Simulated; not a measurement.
# MnS3O2H2, r2SCAN: a self-consistent calculation at fixed positions

Program: an electronic-structure code (development build), plane waves with its own PAW datasets. The system is an isolated atom, molecule or cluster in a periodic box.

## Input

Lengths are in Å, energies in eV and positions fractional. Keys for the starting density, mixing and convergence are left out.

```yaml
crystal:
  lattice:
    - [15.386164, 0.0, 0.0]
    - [0.0, 15.384979, 0.0]
    - [0.0, 0.0, 15.312637]
  atoms:
    - { symbol: Mn, position: [0.479046166, 0.475437683, 0.514938955] }
    - { symbol: S, position: [0.48955939, 0.561619526, 0.383074275] }
    - { symbol: S, position: [0.58999881, 0.502922943, 0.616925725] }
    - { symbol: S, position: [0.381243648, 0.383610647, 0.52823699] }
    - { symbol: O, position: [0.562730869, 0.38127301, 0.454562608] }
    - { symbol: H, position: [0.618756352, 0.388876501, 0.465251396] }
    - { symbol: O, position: [0.411964324, 0.585530483, 0.575540355] }
    - { symbol: H, position: [0.443994256, 0.61872699, 0.597781523] }
kpoints:
  mp_grid: { grid: [1, 1, 1], shift: [0.0, 0.0, 0.0] }
magnetization:
  spin_polarized: false
scf:
  occupations: { method: methfessel_paxton, width: 0.0576 }
  lower_state_search: "off"
hamiltonian:
  pseudopotentials: { kind: paw }
  xc: r2scan
basis:
  ecutwfc: 500
```

## Result

- Free energy: -7780.6491 eV per cell, -972.5811 eV per atom (its zero depends on the PAW datasets)
- Energy extrapolated to zero smearing: -7780.6454 eV per cell
- Valence electrons: 47
- k-points at the start of the run: 1
- Spin: not polarised

Electrons near each atom are the smooth valence density's integral over a sphere (radii in Å: Mn 1.40, S 1.32, O 0.95, H 0.66). The spheres may overlap, only waves up to 11 Å⁻¹ are summed, and the values aren't ionic charges.

| Atom | Electrons |
|---|---|
| Mn 1 | 14.48 |
| S 2 | 4.85 |
| S 3 | 4.92 |
| S 4 | 5.08 |
| O 5 | 5.76 |
| H 6 | 1.30 |
| O 7 | 5.86 |
| H 8 | 1.66 |

Long-wave Fourier components of the smooth valence density, as its integral over the cell times exp(-iG·r), in electrons:

| h k l | d, Å | Re | Im |
|---|---|---|---|
| 1 0 0 | 15.386 | -41.7 | -3.70 |
| 0 1 0 | 15.385 | -41.0 | -4.77 |
| 0 0 1 | 15.313 | -41.7 | 3.76 |
| 1 1 0 | 10.879 | 37.7 | 6.65 |
| 1 -1 0 | 10.879 | 35.5 | -0.93 |
| 1 0 1 | 10.854 | 38.0 | 1.36 |
| 1 0 -1 | 10.854 | 36.1 | 6.50 |
| 0 1 1 | 10.853 | 35.4 | 1.71 |
| 0 1 -1 | 10.853 | 37.0 | 9.09 |
| 1 1 1 | 8.869 | -33.1 | -5.16 |
| 1 1 -1 | 8.869 | -33.5 | -9.94 |
| 1 -1 1 | 8.869 | -32.7 | 4.10 |
| 1 -1 -1 | 8.869 | -30.6 | -1.60 |
| 2 0 0 | 7.693 | 28.7 | 5.54 |

This state isn't known to be the ground state.
